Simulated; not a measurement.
# B4Sr2C4, PBE: a self-consistent calculation at fixed positions

Program: an electronic-structure code (development build), plane waves with its own PAW datasets. The cell is a known structure type with other elements put in, then strained and with its atoms displaced. It was generated, and needn't be a real material.

## Input

Lengths are in Å, energies in eV and positions fractional. Keys for the starting density, mixing and convergence are left out.

```yaml
crystal:
  lattice:
    - [5.415889, -0.040398, -0.085048]
    - [-0.040398, 5.68632, 0.148955]
    - [-0.055921, 0.097941, 3.628847]
  atoms:
    - { symbol: B, position: [0.357229, 0.867495, 0.502931] }
    - { symbol: B, position: [0.141526, 0.363751, 0.485264] }
    - { symbol: B, position: [0.657161, 0.144101, 0.507427] }
    - { symbol: B, position: [0.859476, 0.643111, 0.499546] }
    - { symbol: Sr, position: [0.009397, 0.994174, 0.006394] }
    - { symbol: Sr, position: [0.497508, 0.502431, 0.972101] }
    - { symbol: C, position: [0.161802, 0.66229, 0.496434] }
    - { symbol: C, position: [0.344152, 0.156535, 0.487834] }
    - { symbol: C, position: [0.826563, 0.334462, 0.502238] }
    - { symbol: C, position: [0.670259, 0.84592, 0.496744] }
kpoints:
  mp_grid: { grid: [4, 3, 5], shift: [0.0, 0.5, 0.0] }
magnetization:
  spin_polarized: false
scf:
  occupations: { method: fermi_dirac }
  lower_state_search: "off"
hamiltonian:
  pseudopotentials: { kind: paw }
  xc: pbe
basis:
  ecutwfc: 420
```

## Result

- Free energy: -8716.7279 eV per cell, -871.6728 eV per atom (its zero depends on the PAW datasets)
- Energy extrapolated to zero smearing: -8716.7089 eV per cell
- Valence electrons: 48
- k-points at the start of the run: 31
- Spin: not polarised

Electrons near each atom are the smooth valence density's integral over a sphere (radii in Å: B 1.15, Sr 1.40, C 1.06). The spheres may overlap, only waves up to 11 Å⁻¹ are summed, and the values aren't ionic charges.

| Atom | Electrons |
|---|---|
| B 1 | 3.50 |
| B 2 | 3.30 |
| B 3 | 3.73 |
| B 4 | 3.45 |
| Sr 5 | 8.28 |
| Sr 6 | 8.26 |
| C 7 | 4.16 |
| C 8 | 4.09 |
| C 9 | 4.23 |
| C 10 | 4.11 |

Long-wave Fourier components of the smooth valence density, as its integral over the cell times exp(-iG·r), in electrons:

| h k l | d, Å | Re | Im |
|---|---|---|---|
| 0 1 0 | 5.680 | 0.36 | 0.28 |
| 1 0 0 | 5.414 | 0.02 | -0.14 |
| 1 -1 0 | 3.945 | 5.76 | -0.62 |
| 1 1 0 | 3.893 | 6.38 | 0.35 |
| 0 0 1 | 3.624 | -7.06 | 0.43 |
| 0 1 1 | 3.131 | -0.29 | -0.72 |
| 1 0 -1 | 3.055 | 0.39 | 0.37 |
| 0 1 -1 | 2.984 | -0.08 | 1.31 |
| 1 0 1 | 2.970 | -0.25 | -1.65 |
| 0 2 0 | 2.840 | 3.74 | 0.19 |
| 1 -1 -1 | 2.751 | 12.8 | -0.52 |
| 2 0 0 | 2.707 | 2.61 | -0.27 |
| 1 1 1 | 2.671 | 11.7 | 0.42 |
| 1 1 -1 | 2.634 | 11.4 | -1.25 |

This state isn't known to be the ground state.
